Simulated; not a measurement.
# CdCl, a composed functional: a self-consistent calculation at fixed positions

Program: an electronic-structure code (development build), plane waves with its own PAW datasets. The system is an isolated atom, molecule or cluster in a periodic box.

## Input

Lengths are in Å, energies in eV and positions fractional. Keys for the starting density, mixing and convergence are left out.

```yaml
crystal:
  lattice:
    - [11.779313, 0.0, 0.0]
    - [0.0, 11.779313, 0.0]
    - [0.0, 0.0, 11.779313]
  atoms:
    - { symbol: Cd, position: [0.5, 0.5, 0.384234338], spin: 1.0 }
    - { symbol: Cl, position: [0.5, 0.5, 0.615765662], spin: 0.0 }
kpoints:
  mp_grid: { grid: [1, 1, 1], shift: [0.0, 0.0, 0.0] }
magnetization:
  spin_polarized: true
scf:
  occupations: { method: fermi_dirac }
hamiltonian:
  pseudopotentials: { kind: paw }
  xc: { exchange: { b88: 0.42, slater: 0.58 }, correlation: lyp }
basis:
  ecutwfc: 420
```

## Result

- Free energy: -9198.3368 eV per cell, -4599.1684 eV per atom (its zero depends on the PAW datasets)
- Energy extrapolated to zero smearing: -9198.3107 eV per cell
- Valence electrons: 27
- k-points at the start of the run: 1
- Spin: collinear
- Total spin moment of the cell: about 0.9 μB

Electrons near each atom are the smooth valence density's integral over a sphere (radii in Å: Cd 1.40, Cl 1.28). The spheres may overlap, only waves up to 11 Å⁻¹ are summed, and the values aren't ionic charges. The spin moments are the program's own, from other spheres that don't overlap.

| Atom | Electrons | Spin moment, μB |
|---|---|---|
| Cd 1 | 18.47 | 0.19 |
| Cl 2 | 6.01 | 0.26 |

Long-wave Fourier components of the smooth valence density, as its integral over the cell times exp(-iG·r), in electrons:

| h k l | d, Å | Re | Im |
|---|---|---|---|
| 0 0 1 | 11.779 | -19.5 | -8.03 |
| 0 1 0 | 11.779 | -26.1 | 0.00 |
| 1 0 0 | 11.779 | -26.1 | 0.00 |
| 0 1 1 | 8.329 | 18.8 | 7.93 |
| 0 1 -1 | 8.329 | 18.8 | -7.93 |
| 1 0 1 | 8.329 | 18.8 | 7.93 |
| 1 0 -1 | 8.329 | 18.8 | -7.93 |
| 1 1 0 | 8.329 | 25.2 | 0.00 |
| 1 -1 0 | 8.329 | 25.2 | 0.00 |
| 1 1 1 | 6.801 | -18.2 | -7.83 |
| 1 1 -1 | 6.801 | -18.2 | 7.83 |
| 1 -1 1 | 6.801 | -18.2 | -7.83 |
| 1 -1 -1 | 6.801 | -18.2 | 7.83 |
| 0 0 2 | 5.890 | 2.77 | 11.4 |

This state isn't known to be the ground state.
